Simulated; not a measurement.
# Se8P2Cu5Ag, r2SCAN: a self-consistent calculation at fixed positions

Program: an electronic-structure code (development build), plane waves with its own PAW datasets. The cell is a crystal's, with a point defect. It was generated, and needn't be a real material.

## Input

Lengths are in Å, energies in eV and positions fractional. Keys for the starting density, mixing and convergence are left out.

```yaml
crystal:
  lattice:
    - [7.55958, 0.060527, 0.07987]
    - [0.052423, 6.529449, 0.030122]
    - [0.066276, 0.028859, 6.443029]
  atoms:
    - { symbol: Se, position: [0.497892, 0.683633, 0.629395] }
    - { symbol: Se, position: [0.00312, 0.328566, 0.140182] }
    - { symbol: P, position: [0.505372, 0.674896, 0.995169] }
    - { symbol: P, position: [0.003372, 0.313282, 0.48197] }
    - { symbol: Se, position: [0.498401, 0.373409, 0.128015] }
    - { symbol: Se, position: [0.985866, 0.62896, 0.614169] }
    - { symbol: Cu, position: [0.268425, 0.172783, 0.983927] }
    - { symbol: Ag, position: [0.254627, 0.833955, 0.50791] }
    - { symbol: Cu, position: [0.754927, 0.162081, 0.977556] }
    - { symbol: Cu, position: [0.731959, 0.81955, 0.479376] }
    - { symbol: Se, position: [0.254868, 0.164595, 0.6034] }
    - { symbol: Se, position: [0.250306, 0.838033, 0.120874] }
    - { symbol: Se, position: [0.75604, 0.146521, 0.599988] }
    - { symbol: Se, position: [0.738157, 0.855679, 0.106308] }
    - { symbol: Cu, position: [0.514134, 0.3463, 0.497709] }
    - { symbol: Cu, position: [0.009604, 0.646776, 0.004067] }
kpoints:
  mp_grid: { grid: [3, 3, 3], shift: [0.5, 0.0, 0.0] }
magnetization:
  spin_polarized: false
scf:
  occupations: { method: fermi_dirac }
  lower_state_search: "off"
hamiltonian:
  pseudopotentials: { kind: paw }
  xc: r2scan
basis:
  ecutwfc: 500
```

## Result

- Free energy: -86104.4556 eV per cell, -5381.5285 eV per atom (its zero depends on the PAW datasets)
- Energy extrapolated to zero smearing: -86104.4497 eV per cell
- Valence electrons: 252
- k-points at the start of the run: 14
- Spin: not polarised

Electrons near each atom are the smooth valence density's integral over a sphere (radii in Å: Se 1.40, P 1.39, Cu 1.40, Ag 1.40). The spheres may overlap, only waves up to 11 Å⁻¹ are summed, and the values aren't ionic charges.

| Atom | Electrons |
|---|---|
| Se 1 | 15.55 |
| Se 2 | 15.36 |
| P 3 | 4.89 |
| P 4 | 4.90 |
| Se 5 | 15.34 |
| Se 6 | 15.26 |
| Cu 7 | 18.65 |
| Ag 8 | 18.62 |
| Cu 9 | 18.77 |
| Cu 10 | 18.91 |
| Se 11 | 15.40 |
| Se 12 | 15.25 |
| Se 13 | 15.28 |
| Se 14 | 15.36 |
| Cu 15 | 18.72 |
| Cu 16 | 18.68 |

Long-wave Fourier components of the smooth valence density, as its integral over the cell times exp(-iG·r), in electrons:

| h k l | d, Å | Re | Im |
|---|---|---|---|
| 1 0 0 | 7.558 | -5.13 | 1.64 |
| 0 1 0 | 6.529 | 9.48 | -0.03 |
| 0 0 1 | 6.442 | -2.48 | -1.41 |
| 1 1 0 | 4.980 | -4.42 | 16.8 |
| 1 0 1 | 4.954 | 26.4 | -5.00 |
| 1 -1 0 | 4.902 | -2.38 | -13.2 |
| 1 0 -1 | 4.853 | 25.3 | -2.02 |
| 0 1 1 | 4.606 | 1.35 | -17.9 |
| 0 1 -1 | 4.565 | -0.36 | -23.0 |
| 1 1 1 | 3.979 | -9.04 | 4.47 |
| 1 -1 1 | 3.914 | -11.8 | -2.51 |
| 1 1 -1 | 3.901 | -10.9 | 8.51 |
| 1 -1 -1 | 3.888 | -14.2 | 5.04 |
| 2 0 0 | 3.779 | -25.3 | -0.93 |

This state isn't known to be the ground state.
